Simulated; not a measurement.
# CaMgC2O6, BLYP: a self-consistent calculation at fixed positions

Program: an electronic-structure code (development build), plane waves with its own PAW datasets. The cell is a slab in vacuum. It was generated, and needn't be a real material.

## Input

Lengths are in Å, energies in eV and positions fractional. Keys for the starting density, mixing and convergence are left out.

```yaml
crystal:
  lattice:
    - [4.960341, 0.0, 0.0]
    - [-2.486201, 5.672462, 0.0]
    - [0.0, 0.0, 20.54757447]
  atoms:
    - { symbol: Ca, position: [0.239089, 0.89247, 0.51729147] }
    - { symbol: Mg, position: [0.537282, 0.462978, 0.41751726] }
    - { symbol: C, position: [0.588918, 0.549883, 0.57684124] }
    - { symbol: C, position: [0.891374, 0.180743, 0.47172902] }
    - { symbol: O, position: [0.008271, 0.723203, 0.41367413] }
    - { symbol: O, position: [0.865591, 0.559078, 0.58632587] }
    - { symbol: O, position: [0.549493, 0.646909, 0.5263066] }
    - { symbol: O, position: [0.111034, 0.260166, 0.41510592] }
    - { symbol: O, position: [0.656397, 0.223534, 0.46116266] }
    - { symbol: O, position: [0.987812, 0.15634, 0.52972531] }
kpoints:
  mp_grid: { grid: [4, 3, 1], shift: [0.5, 0.5, 0.0] }
magnetization:
  spin_polarized: false
scf:
  occupations: { method: gaussian, width: 0.0143 }
  lower_state_search: "off"
hamiltonian:
  pseudopotentials: { kind: paw }
  xc: blyp
efield:
  axis: 3
  dipole_correction: true
basis:
  ecutwfc: 420
```

## Result

- Free energy: -7667.1898 eV per cell, -766.7190 eV per atom (its zero depends on the PAW datasets)
- Energy extrapolated to zero smearing: -7667.1885 eV per cell
- Valence electrons: 64
- k-points at the start of the run: 6
- Spin: not polarised

Electrons near each atom are the smooth valence density's integral over a sphere (radii in Å: Ca 1.40, Mg 1.40, C 1.06, O 0.95). The spheres may overlap, only waves up to 11 Å⁻¹ are summed, and the values aren't ionic charges.

| Atom | Electrons |
|---|---|
| Ca 1 | 8.32 |
| Mg 2 | 9.06 |
| C 3 | 4.80 |
| C 4 | 5.04 |
| O 5 | 5.37 |
| O 6 | 5.70 |
| O 7 | 5.90 |
| O 8 | 5.64 |
| O 9 | 5.92 |
| O 10 | 5.84 |

Long-wave Fourier components of the smooth valence density, as its integral over the cell times exp(-iG·r), in electrons:

| h k l | d, Å | Re | Im |
|---|---|---|---|
| 0 0 1 | 20.548 | -58.6 | -5.10 |
| 0 0 2 | 10.274 | 44.0 | 8.35 |
| 0 0 3 | 6.849 | -24.8 | -8.55 |
| 0 1 0 | 5.673 | -9.71 | -2.74 |
| 0 1 1 | 5.468 | 2.81 | 3.43 |
| 0 1 -1 | 5.468 | 12.0 | 1.97 |
| 0 0 4 | 5.137 | 6.31 | 5.56 |
| 0 1 2 | 4.966 | 6.97 | -3.96 |
| 0 1 -2 | 4.966 | -9.61 | -1.08 |
| 1 -1 0 | 4.547 | 7.38 | -8.01 |
| 1 0 0 | 4.543 | 3.16 | 4.66 |
| 1 -1 1 | 4.439 | -6.45 | 4.49 |
| 1 -1 -1 | 4.439 | -5.92 | 8.71 |
| 1 0 1 | 4.436 | -4.47 | -3.90 |

This state isn't known to be the ground state.
